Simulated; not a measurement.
# Br6Au2, r2SCAN: a self-consistent calculation at fixed positions

Program: an electronic-structure code (development build), plane waves with its own PAW datasets. The cell is a known structure type with other elements put in, at an estimated volume. It was generated, and needn't be a real material.

## Input

Lengths are in Å, energies in eV and positions fractional. Keys for the starting density, mixing and convergence are left out.

```yaml
crystal:
  lattice:
    - [3.557029, 6.137417, 0.0]
    - [3.557029, -6.137417, 0.0]
    - [2.37261, 0.0, -6.180862]
  atoms:
    - { symbol: Br, position: [0.211, 0.211, 0.753] }
    - { symbol: Br, position: [0.789, 0.789, 0.247] }
    - { symbol: Au, position: [0.166, 0.834, 0.0] }
    - { symbol: Au, position: [0.834, 0.166, 0.0] }
    - { symbol: Br, position: [0.408, 0.05, 0.24] }
    - { symbol: Br, position: [0.95, 0.592, 0.76] }
    - { symbol: Br, position: [0.592, 0.95, 0.76] }
    - { symbol: Br, position: [0.05, 0.408, 0.24] }
kpoints:
  mp_grid: { grid: [3, 3, 3], shift: [0.0, 0.0, 0.0] }
magnetization:
  spin_polarized: false
scf:
  occupations: { method: tetrahedron }
  lower_state_search: "off"
hamiltonian:
  pseudopotentials: { kind: paw }
  xc: r2scan
basis:
  ecutwfc: 500
```

## Result

- Free energy: -43084.1225 eV per cell, -5385.5153 eV per atom (its zero depends on the PAW datasets)
- Valence electrons: 80
- k-points at the start of the run: 10
- Spin: not polarised

Electrons near each atom are the smooth valence density's integral over a sphere (radii in Å: Br 1.40, Au 1.40). The spheres may overlap, only waves up to 11 Å⁻¹ are summed, and the values aren't ionic charges.

| Atom | Electrons |
|---|---|
| Br 1 | 5.96 |
| Br 2 | 5.96 |
| Au 3 | 17.61 |
| Au 4 | 17.61 |
| Br 5 | 5.95 |
| Br 6 | 5.95 |
| Br 7 | 5.95 |
| Br 8 | 5.95 |

Long-wave Fourier components of the smooth valence density, as the integral over the cell of the density times exp(-iG·r), in electrons:

| h k l | d, Å | Re | Im |
|---|---|---|---|
| 0 0 1 | 6.181 | 34.9 | 0.00 |
| 1 -1 0 | 6.137 | -19.1 | 0.00 |
| 0 1 0 | 5.841 | 20.4 | 0.00 |
| 1 0 0 | 5.841 | 20.4 | 0.00 |
| 0 1 1 | 5.128 | 17.1 | 0.00 |
| 1 0 1 | 5.128 | 17.1 | 0.00 |
| 1 -1 1 | 4.355 | -15.0 | 0.00 |
| 1 -1 -1 | 4.355 | -15.0 | 0.00 |
| 0 1 -1 | 3.703 | 12.7 | 0.00 |
| 1 0 -1 | 3.703 | 12.7 | 0.00 |
| 1 1 1 | 3.494 | 24.6 | 0.00 |
| 1 -2 0 | 3.484 | -26.1 | 0.00 |
| 2 -1 0 | 3.484 | -26.1 | 0.00 |
| 1 1 0 | 3.321 | 6.53 | 0.00 |

This state isn't known to be the ground state.
